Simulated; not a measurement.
# CeCuGa3, a composed functional: a self-consistent calculation at fixed positions

Program: an electronic-structure code (development build), plane waves with its own PAW datasets. The cell matches entry 4344612 of the Crystallography Open Database, at 1.014 times its volume per atom.

## Input

Lengths are in Å, energies in eV and positions fractional. Keys for the starting density, mixing and convergence are left out.

```yaml
crystal:
  lattice:
    - [0.0, 4.267963, 0.0]
    - [4.267963, 0.0, 0.0]
    - [2.133981, 2.133981, -5.24226]
  atoms:
    - { symbol: Ce, position: [0.1365, 0.1365, 0.727] }
    - { symbol: Cu, position: [0.5221, 0.5221, 0.9558] }
    - { symbol: Ga, position: [0.8858, 0.3858, 0.2284] }
    - { symbol: Ga, position: [0.3858, 0.8858, 0.2284] }
    - { symbol: Ga, position: [0.7504, 0.7504, 0.4992] }
kpoints:
  mp_grid: { grid: [3, 3, 2], shift: [0, 0, 0] }
magnetization:
  spin_polarized: false
scf:
  occupations: { method: fermi_dirac }
hamiltonian:
  pseudopotentials: { kind: paw }
  xc:
    exchange: pbe
    correlation: pbe
    exx: { coeff: 0.448, omega: 0.131 }
basis:
  ecutwfc: 420
```

## Result

The hybrid ran on the mesh above. Its free energy and density were then corrected to a 5×5×4 mesh, by adding the change that a PBE run showed between the two meshes.

- Free energy: -24558.6721 eV per cell, -4911.7344 eV per atom (its zero depends on the PAW datasets)
- Valence electrons: 70
- k-points at the start of the run: 8
- Spin: not polarised

Electrons near each atom are the smooth valence density's integral over a sphere (radii in Å: Ce 1.40, Cu 1.40, Ga 1.40). The spheres may overlap, only waves up to 11 Å⁻¹ are summed, and the values aren't ionic charges.

| Atom | Electrons |
|---|---|
| Ce 1 | 9.10 |
| Cu 2 | 18.78 |
| Ga 3 | 12.11 |
| Ga 4 | 12.11 |
| Ga 5 | 12.32 |

Long-wave Fourier components of the smooth valence density, as its integral over the cell times exp(-iG·r), in electrons:

| h k l | d, Å | Re | Im |
|---|---|---|---|
| 0 0 1 | 5.242 | 7.20 | -9.41 |
| 0 1 0 | 3.953 | -11.8 | 7.70 |
| 1 0 0 | 3.953 | -11.8 | 7.70 |
| 0 1 1 | 3.953 | -11.8 | -7.71 |
| 1 0 1 | 3.953 | -11.8 | -7.71 |
| 1 1 1 | 3.018 | 9.91 | 0.00 |
| 1 -1 0 | 3.018 | 9.91 | 0.00 |
| 0 1 -1 | 2.704 | -15.8 | -4.83 |
| 1 0 -1 | 2.704 | -15.8 | -4.83 |
| 0 1 2 | 2.704 | -15.8 | 4.81 |
| 1 0 2 | 2.704 | -15.8 | 4.81 |
| 0 0 2 | 2.621 | 0.79 | 1.91 |
| 1 1 0 | 2.615 | 2.01 | -23.6 |
| 1 1 2 | 2.615 | 2.02 | 23.5 |

This state isn't known to be the ground state.
